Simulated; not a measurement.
# O8Na4S4F, PBE: a self-consistent calculation at fixed positions

Program: an electronic-structure code (development build), plane waves with its own PAW datasets. The cell is a crystal's, with a point defect. It was generated, and needn't be a real material.

## Input

Lengths are in Å, energies in eV and positions fractional. Keys for the starting density, mixing and convergence are left out.

```yaml
crystal:
  lattice:
    - [6.578095, -0.01089, 0.012161]
    - [-0.011153, 6.555067, 0.047741]
    - [3.256687, 0.036346, 5.681441]
  atoms:
    - { symbol: O, position: [0.461497, 0.191478, 0.85297] }
    - { symbol: O, position: [0.040689, 0.191382, 0.645233] }
    - { symbol: O, position: [0.541002, 0.810429, 0.145172] }
    - { symbol: O, position: [0.957573, 0.805146, 0.356651] }
    - { symbol: Na, position: [0.288732, 0.852099, 0.978301] }
    - { symbol: Na, position: [0.21128, 0.851573, 0.528335] }
    - { symbol: Na, position: [0.710696, 0.149601, 0.025097] }
    - { symbol: Na, position: [0.78746, 0.144848, 0.474571] }
    - { symbol: O, position: [0.032416, 0.236921, 0.085732] }
    - { symbol: O, position: [0.466207, 0.238901, 0.417692] }
    - { symbol: O, position: [0.971041, 0.765133, 0.916104] }
    - { symbol: O, position: [0.530109, 0.763782, 0.586538] }
    - { symbol: S, position: [0.265147, 0.344857, 0.923988] }
    - { symbol: S, position: [0.232224, 0.34115, 0.572527] }
    - { symbol: S, position: [0.735113, 0.653148, 0.077623] }
    - { symbol: S, position: [0.76698, 0.6564, 0.42432] }
    - { symbol: F, position: [0.376754, 0.509213, 0.263723] }
kpoints:
  mp_grid: { grid: [3, 3, 3], shift: [0.0, 0.5, 0.0] }
magnetization:
  spin_polarized: false
scf:
  occupations: { method: fermi_dirac }
  lower_state_search: "off"
hamiltonian:
  pseudopotentials: { kind: paw }
  xc: pbe
basis:
  ecutwfc: 420
```

## Result

- Free energy: -14902.2598 eV per cell, -876.6035 eV per atom (its zero depends on the PAW datasets)
- Energy extrapolated to zero smearing: -14902.1853 eV per cell
- Valence electrons: 115
- k-points at the start of the run: 14
- Spin: not polarised

Electrons near each atom are the smooth valence density's integral over a sphere (radii in Å: O 0.95, Na 1.40, S 1.32, F 0.96). The spheres may overlap, only waves up to 11 Å⁻¹ are summed, and the values aren't ionic charges.

| Atom | Electrons |
|---|---|
| O 1 | 5.86 |
| O 2 | 5.93 |
| O 3 | 5.86 |
| O 4 | 5.94 |
| Na 5 | 8.34 |
| Na 6 | 8.34 |
| Na 7 | 8.33 |
| Na 8 | 8.33 |
| O 9 | 5.84 |
| O 10 | 5.87 |
| O 11 | 5.83 |
| O 12 | 5.81 |
| S 13 | 7.16 |
| S 14 | 7.49 |
| S 15 | 7.08 |
| S 16 | 7.35 |
| F 17 | 6.67 |

Long-wave Fourier components of the smooth valence density, as its integral over the cell times exp(-iG·r), in electrons:

| h k l | d, Å | Re | Im |
|---|---|---|---|
| 0 1 0 | 6.554 | 12.0 | 0.52 |
| 1 0 0 | 5.701 | -4.79 | -4.68 |
| 1 0 1 | 5.682 | 7.72 | 5.03 |
| 0 0 1 | 5.675 | -0.64 | -6.61 |
| 1 -1 0 | 4.323 | 2.00 | 4.47 |
| 0 1 1 | 4.322 | 7.63 | 6.40 |
| 1 1 1 | 4.303 | -2.17 | -4.95 |
| 1 -1 1 | 4.284 | -2.23 | -4.76 |
| 1 1 0 | 4.280 | 6.72 | 4.33 |
| 0 1 -1 | 4.260 | -6.61 | -6.50 |
| 2 0 1 | 3.289 | 6.12 | -0.65 |
| 1 0 -1 | 3.285 | -9.63 | -3.72 |
| 0 2 0 | 3.277 | -38.4 | -0.54 |
| 1 0 2 | 3.274 | 4.28 | 3.32 |

This state isn't known to be the ground state.
